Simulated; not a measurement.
# F5TiK2, PBE +U: a self-consistent calculation at fixed positions

Program: an electronic-structure code (development build), plane waves with its own PAW datasets. The cell is a crystal's, with a point defect. It was generated, and needn't be a real material.

## Input

Lengths are in Å, energies in eV and positions fractional. Keys for the starting density, mixing and convergence are left out.

```yaml
crystal:
  lattice:
    - [5.945705, 0.03299, -0.022069]
    - [-2.944282, 4.817943, 0.016543]
    - [-0.017979, 0.005183, 4.618972]
  atoms:
    - { symbol: F, position: [0.186597, 0.28964, 0.258595] }
    - { symbol: F, position: [0.687654, 0.828563, 0.262258] }
    - { symbol: F, position: [0.793561, 0.156964, 0.759875] }
    - { symbol: F, position: [0.379043, 0.160039, 0.756644] }
    - { symbol: F, position: [0.855266, 0.689656, 0.764106] }
    - { symbol: Ti, position: [0.013089, 0.989459, 0.002217] }
    - { symbol: K, position: [0.352589, 0.664009, 0.725657] }
    - { symbol: K, position: [0.64841, 0.326828, 0.277642] }
kpoints:
  mp_grid: { grid: [4, 4, 4], shift: [0.0, 0.0, 0.0] }
magnetization:
  spin_polarized: true
scf:
  occupations: { method: tetrahedron }
hamiltonian:
  pseudopotentials: { kind: paw }
  xc: pbe
  hubbard:
    projectors: all-electron-ortho-atomic
    sites: [{ species: Ti, l: d, u_eff: 6.81 }]
basis:
  ecutwfc: 420
```

## Result

- Free energy: -9622.4736 eV per cell, -1202.8092 eV per atom (its zero depends on the PAW datasets)
- Valence electrons: 65
- k-points at the start of the run: 36
- Spin: collinear
- Total spin moment of the cell: about 1.0 μB

Electrons near each atom are the smooth valence density's integral over a sphere (radii in Å: F 0.96, Ti 1.40, K 1.40). The spheres may overlap, only waves up to 11 Å⁻¹ are summed, and the values aren't ionic charges. The spin moments are the program's own, from other spheres that don't overlap.

| Atom | Electrons | Spin moment, μB |
|---|---|---|
| F 1 | 6.75 | -0.01 |
| F 2 | 6.71 | 0.01 |
| F 3 | 6.68 | -0.01 |
| F 4 | 6.69 | 0.00 |
| F 5 | 6.76 | -0.01 |
| Ti 6 | 11.23 | 0.66 |
| K 7 | 7.83 | 0.00 |
| K 8 | 7.86 | 0.00 |

Eigenvalues of the Hubbard occupation matrices (spin up; spin down):

- Ti 6 3d: 0.09 0.10 0.10 0.22 0.99; 0.04 0.08 0.09 0.09 0.20

Long-wave Fourier components of the smooth valence density, as its integral over the cell times exp(-iG·r), in electrons:

| h k l | d, Å | Re | Im |
|---|---|---|---|
| 1 0 0 | 5.090 | 1.95 | 6.46 |
| 1 -1 0 | 5.039 | 13.4 | 0.85 |
| 0 1 0 | 4.834 | 8.69 | -5.25 |
| 0 0 1 | 4.619 | 7.23 | 6.52 |
| 1 0 -1 | 3.430 | 6.21 | -1.06 |
| 1 -1 -1 | 3.418 | 3.56 | 6.04 |
| 1 0 1 | 3.412 | 11.9 | 0.61 |
| 1 -1 1 | 3.392 | 12.3 | -10.0 |
| 0 1 1 | 3.343 | 2.85 | 3.05 |
| 0 1 -1 | 3.336 | 14.1 | -2.07 |
| 2 -1 0 | 2.973 | 12.1 | -2.99 |
| 1 1 0 | 2.847 | 0.40 | 4.33 |
| 1 -2 0 | 2.820 | 11.7 | -3.15 |
| 2 0 0 | 2.545 | -8.57 | 4.40 |

This state isn't known to be the ground state.
